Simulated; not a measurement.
# Ge6HSn2Er3, r2SCAN: a self-consistent calculation at fixed positions

Program: an electronic-structure code (development build), plane waves with its own PAW datasets. The system is an isolated atom, molecule or cluster in a periodic box.

## Input

Lengths are in Å, energies in eV and positions fractional. Keys for the starting density, mixing and convergence are left out.

```yaml
crystal:
  lattice:
    - [13.622198, 0.0, 0.0]
    - [0.0, 14.086866, 0.0]
    - [0.0, 0.0, 14.316929]
  atoms:
    - { symbol: Ge, position: [0.618715273, 0.296562214, 0.608779688] }
    - { symbol: Ge, position: [0.556707815, 0.417876203, 0.291796676] }
    - { symbol: H, position: [0.519867636, 0.496339494, 0.52677968] }
    - { symbol: Ge, position: [0.658926393, 0.583615492, 0.708203324] }
    - { symbol: Sn, position: [0.546394898, 0.449736265, 0.636638884] }
    - { symbol: Er, position: [0.693321711, 0.503144543, 0.456053014] }
    - { symbol: Ge, position: [0.584337695, 0.703437786, 0.386226977] }
    - { symbol: Sn, position: [0.475810367, 0.580879683, 0.317579737] }
    - { symbol: Ge, position: [0.375115225, 0.444980797, 0.706250174] }
    - { symbol: Er, position: [0.410448201, 0.372549223, 0.458835863] }
    - { symbol: Ge, position: [0.306678289, 0.563229238, 0.39467045] }
    - { symbol: Er, position: [0.441460848, 0.651216573, 0.557669409] }
kpoints:
  mp_grid: { grid: [1, 1, 1], shift: [0.0, 0.0, 0.0] }
magnetization:
  spin_polarized: false
scf:
  occupations: { method: fermi_dirac, width: 0.0141 }
hamiltonian:
  pseudopotentials: { kind: paw }
  xc: r2scan
basis:
  ecutwfc: 500
```

## Result

- Free energy: -74187.0838 eV per cell, -6182.2570 eV per atom (its zero depends on the PAW datasets)
- Energy extrapolated to zero smearing: -74187.0488 eV per cell
- Valence electrons: 179
- k-points at the start of the run: 1
- Spin: not polarised

Electrons near each atom are the smooth valence density's integral over a sphere (radii in Å: Ge 1.40, H 0.66, Sn 1.40, Er 1.40). The spheres may overlap, only waves up to 11 Å⁻¹ are summed, and the values aren't ionic charges.

| Atom | Electrons |
|---|---|
| Ge 1 | 12.68 |
| Ge 2 | 12.69 |
| H 3 | 0.70 |
| Ge 4 | 12.52 |
| Sn 5 | 12.63 |
| Er 6 | 19.85 |
| Ge 7 | 12.73 |
| Sn 8 | 12.40 |
| Ge 9 | 12.59 |
| Er 10 | 19.88 |
| Ge 11 | 12.70 |
| Er 12 | 19.87 |

Long-wave Fourier components of the smooth valence density, as its integral over the cell times exp(-iG·r), in electrons:

| h k l | d, Å | Re | Im |
|---|---|---|---|
| 0 0 1 | 14.317 | -119 | -1.21 |
| 0 1 0 | 14.087 | -132 | 5.62 |
| 1 0 0 | 13.622 | -130 | 13.1 |
| 0 1 1 | 10.041 | 95.2 | -2.98 |
| 0 1 -1 | 10.041 | 73.7 | -5.96 |
| 1 0 1 | 9.869 | 78.7 | -4.59 |
| 1 0 -1 | 9.869 | 90.6 | -8.88 |
| 1 1 0 | 9.793 | 92.5 | -10.3 |
| 1 -1 0 | 9.793 | 91.6 | -3.69 |
| 1 1 1 | 8.083 | -63.5 | 6.58 |
| 1 1 -1 | 8.083 | -55.5 | 8.81 |
| 1 -1 1 | 8.083 | -42.3 | -0.78 |
| 1 -1 -1 | 8.083 | -65.6 | 1.84 |
| 0 0 2 | 7.159 | 14.0 | 9.83 |

This state isn't known to be the ground state.
